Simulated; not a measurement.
# Cs2V2O4, a composed functional: a self-consistent calculation at fixed positions

Program: an electronic-structure code (development build), plane waves with its own PAW datasets. The cell is a known structure type with other elements put in, at an estimated volume. It was generated, and needn't be a real material.

## Input

Lengths are in Å, energies in eV and positions fractional. Keys for the starting density, mixing and convergence are left out.

```yaml
crystal:
  lattice:
    - [4.55827027, 0.0, 0.0]
    - [2.27913464, -6.12810918, 0.0]
    - [0.0, 0.0, -5.65350667]
  atoms:
    - { symbol: Cs, position: [0.3, 0.4, 0.75] }
    - { symbol: Cs, position: [0.7, 0.6, 0.25] }
    - { symbol: V, position: [0.0, 0.0, 0.75] }
    - { symbol: V, position: [0.0, 0.0, 0.25] }
    - { symbol: O, position: [0.106, 0.788, 0.0] }
    - { symbol: O, position: [0.894, 0.212, 0.5] }
    - { symbol: O, position: [0.894, 0.212, 0.0] }
    - { symbol: O, position: [0.106, 0.788, 0.5] }
kpoints:
  mp_grid: { grid: [4, 3, 3], shift: [0.0, 0.0, 0.5] }
magnetization:
  spin_polarized: false
scf:
  occupations: { method: fermi_dirac, width: 0.0651 }
  lower_state_search: "off"
hamiltonian:
  pseudopotentials: { kind: paw }
  xc: { exchange: { slater: 0.22, b88: 0.78 }, correlation: lyp }
basis:
  ecutwfc: 420
```

## Result

- Free energy: -19332.5115 eV per cell, -2416.5639 eV per atom (its zero depends on the PAW datasets)
- Energy extrapolated to zero smearing: -19332.4540 eV per cell
- Valence electrons: 68
- k-points at the start of the run: 14
- Spin: not polarised

Electrons near each atom are the smooth valence density's integral over a sphere (radii in Å: Cs 1.40, V 1.40, O 0.95). The spheres may overlap, only waves up to 11 Å⁻¹ are summed, and the values aren't ionic charges.

| Atom | Electrons |
|---|---|
| Cs 1 | 6.76 |
| Cs 2 | 6.76 |
| V 3 | 12.90 |
| V 4 | 12.90 |
| O 5 | 5.68 |
| O 6 | 5.68 |
| O 7 | 5.68 |
| O 8 | 5.68 |

Long-wave Fourier components of the smooth valence density, as its integral over the cell times exp(-iG·r), in electrons:

| h k l | d, Å | Re | Im |
|---|---|---|---|
| 0 1 0 | 6.128 | 17.3 | 0.00 |
| 1 0 0 | 4.272 | 33.5 | 0.00 |
| 1 1 0 | 4.272 | 33.5 | 0.00 |
| 0 1 1 | 4.155 | 5.81 | 0.00 |
| 0 1 -1 | 4.155 | -5.81 | 0.00 |
| 1 0 1 | 3.409 | 7.25 | 0.00 |
| 1 0 -1 | 3.409 | -7.25 | 0.00 |
| 1 1 1 | 3.409 | -7.25 | 0.00 |
| 1 1 -1 | 3.409 | 7.25 | 0.00 |
| 0 2 0 | 3.064 | 2.42 | 0.00 |
| 1 2 0 | 3.042 | 13.9 | 0.00 |
| 1 -1 0 | 3.042 | 13.9 | 0.00 |
| 0 0 2 | 2.827 | -3.82 | 0.00 |
| 0 2 1 | 2.694 | -4.49 | 0.00 |

This state isn't known to be the ground state.
